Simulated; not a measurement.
# LaBi2O4Ag, r2SCAN: a self-consistent calculation at fixed positions

Program: an electronic-structure code (development build), plane waves with its own PAW datasets. The cell is a known structure type with other elements put in, then strained and with its atoms displaced. It was generated, and needn't be a real material.

## Input

Lengths are in Å, energies in eV and positions fractional. Keys for the starting density, mixing and convergence are left out.

```yaml
crystal:
  lattice:
    - [3.858126, -0.028554, 0.00379]
    - [-0.028554, 3.840666, -0.008241]
    - [0.009147, -0.019888, 9.069945]
  atoms:
    - { symbol: La, position: [0.970427, 0.009631, 0.00527] }
    - { symbol: Bi, position: [0.518759, 0.518742, 0.737744] }
    - { symbol: Bi, position: [0.505203, 0.502416, 0.266142] }
    - { symbol: O, position: [0.464223, 0.945761, 0.856442] }
    - { symbol: O, position: [0.031003, 0.512104, 0.857992] }
    - { symbol: O, position: [0.529742, 0.016463, 0.148804] }
    - { symbol: O, position: [0.985672, 0.516318, 0.166975] }
    - { symbol: Ag, position: [0.976916, 0.976706, 0.520643] }
kpoints:
  mp_grid: { grid: [5, 5, 2], shift: [0.0, 0.0, 0.0] }
magnetization:
  spin_polarized: false
scf:
  occupations: { method: fermi_dirac }
  lower_state_search: "off"
hamiltonian:
  pseudopotentials: { kind: paw }
  xc: r2scan
basis:
  ecutwfc: 500
```

## Result

- Free energy: -40966.1927 eV per cell, -5120.7741 eV per atom (its zero depends on the PAW datasets)
- Energy extrapolated to zero smearing: -40966.1907 eV per cell
- Valence electrons: 84
- k-points at the start of the run: 26
- Spin: not polarised

Electrons near each atom are the smooth valence density's integral over a sphere (radii in Å: La 1.40, Bi 1.40, O 0.95, Ag 1.40). The spheres may overlap, only waves up to 11 Å⁻¹ are summed, and the values aren't ionic charges.

| Atom | Electrons |
|---|---|
| La 1 | 8.56 |
| Bi 2 | 12.93 |
| Bi 3 | 12.90 |
| O 4 | 5.84 |
| O 5 | 5.79 |
| O 6 | 5.83 |
| O 7 | 5.83 |
| Ag 8 | 17.98 |

Long-wave Fourier components of the smooth valence density, as its integral over the cell times exp(-iG·r), in electrons:

| h k l | d, Å | Re | Im |
|---|---|---|---|
| 0 0 1 | 9.070 | 2.94 | 1.44 |
| 0 0 2 | 4.535 | -5.92 | -3.25 |
| 1 0 0 | 3.858 | 1.04 | 3.94 |
| 0 1 0 | 3.840 | 0.73 | 5.17 |
| 1 0 1 | 3.553 | -5.50 | -0.42 |
| 1 0 -1 | 3.547 | -8.93 | -2.97 |
| 0 1 -1 | 3.542 | -3.78 | -3.04 |
| 0 1 1 | 3.531 | -9.21 | 0.55 |
| 0 0 3 | 3.023 | -20.5 | 6.80 |
| 1 0 2 | 2.941 | 33.7 | -2.12 |
| 0 1 -2 | 2.937 | 33.2 | 4.55 |
| 1 0 -2 | 2.936 | 26.4 | 4.73 |
| 0 1 2 | 2.925 | 30.4 | -4.39 |
| 1 -1 0 | 2.742 | 12.3 | 1.23 |

This state isn't known to be the ground state.
